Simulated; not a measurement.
# Sb4Co4, PBE with spin-orbit coupling: a self-consistent calculation at fixed positions

Program: an electronic-structure code (development build), plane waves with its own PAW datasets. The cell is a known structure type with other elements put in, at an estimated volume. It was generated, and needn't be a real material.

## Input

Lengths are in Å, energies in eV and positions fractional. Keys for the starting density, mixing and convergence are left out.

```yaml
crystal:
  lattice:
    - [2.04029527, 3.53388971, 0.0]
    - [-4.08059053, 7.06777943, 0.0]
    - [0.0, 0.0, 5.73061074]
  atoms:
    - { symbol: Sb, position: [0.3333, 0.1667, 0.25] }
    - { symbol: Sb, position: [0.3333, 0.6667, 0.25] }
    - { symbol: Sb, position: [0.6666, 0.33335, 0.75] }
    - { symbol: Sb, position: [0.6666, 0.83335, 0.75] }
    - { symbol: Co, position: [0.0, 0.0, 0.0], spin: 3, spin_axis: [0.0, 0.0, 1.0] }
    - { symbol: Co, position: [0.0, 0.5, 0.0], spin: -3, spin_axis: [0.0, 0.0, 1.0] }
    - { symbol: Co, position: [0.0, 0.0, 0.5], spin: 3, spin_axis: [0.0, 0.0, 1.0] }
    - { symbol: Co, position: [0.0, 0.5, 0.5], spin: -3, spin_axis: [0.0, 0.0, 1.0] }
kpoints:
  mp_grid: { grid: [5, 3, 3], shift: [0.5, 0.5, 0.5] }
magnetization:
  noncollinear: true
  spin_orbit: true
scf:
  occupations: { method: fermi_dirac }
hamiltonian:
  pseudopotentials: { kind: paw_fr }
  xc: pbe
basis:
  ecutwfc: 420
```

## Result

- Free energy: -46452.5185 eV per cell, -5806.5648 eV per atom (its zero depends on the PAW datasets)
- Energy extrapolated to zero smearing: -46452.3881 eV per cell
- Valence electrons: 128
- k-points at the start of the run: 16
- Spin: spinor wavefunctions
- Total spin moment of the cell: about (0.0, 0.0, 0.0) μB

Electrons near each atom are the smooth valence density's integral over a sphere (radii in Å: Sb 1.40, Co 1.39). The spheres may overlap, only waves up to 11 Å⁻¹ are summed, and the values aren't ionic charges. The spin moments are the program's own, under a smooth weight round each atom that overlaps its neighbours', so an atom can show some of a neighbour's spin and they needn't add up to the total.

| Atom | Electrons | Spin moment (x, y, z), μB |
|---|---|---|
| Sb 1 | 13.00 | 0.00, 0.00, 0.00 |
| Sb 2 | 13.00 | 0.00, 0.00, 0.00 |
| Sb 3 | 13.00 | 0.00, 0.00, 0.00 |
| Sb 4 | 13.00 | 0.00, 0.00, 0.00 |
| Co 5 | 16.43 | -0.04, 0.02, 0.53 |
| Co 6 | 16.43 | 0.04, -0.02, -0.53 |
| Co 7 | 16.43 | 0.04, -0.02, 0.53 |
| Co 8 | 16.43 | -0.04, 0.02, -0.53 |

Long-wave Fourier components of the smooth valence density, as its integral over the cell times exp(-iG·r), in electrons:

| h k l | d, Å | Re | Im |
|---|---|---|---|
| 0 2 0 | 3.534 | 34.3 | 0.01 |
| 1 0 0 | 3.534 | 34.3 | -0.01 |
| 1 2 0 | 3.534 | 34.3 | 0.00 |
| 0 2 1 | 3.008 | -30.6 | 0.01 |
| 0 2 -1 | 3.008 | 30.6 | -0.01 |
| 1 0 1 | 3.008 | -30.6 | -0.01 |
| 1 0 -1 | 3.008 | 30.6 | 0.01 |
| 1 2 1 | 3.008 | 30.6 | 0.00 |
| 1 2 -1 | 3.008 | -30.6 | 0.00 |
| 0 0 2 | 2.865 | 15.2 | 0.00 |
| 0 2 2 | 2.226 | 54.9 | 0.00 |
| 0 2 -2 | 2.226 | 54.9 | 0.00 |
| 1 0 2 | 2.226 | 54.9 | 0.00 |
| 1 0 -2 | 2.226 | 54.9 | 0.00 |

This state isn't known to be the ground state.
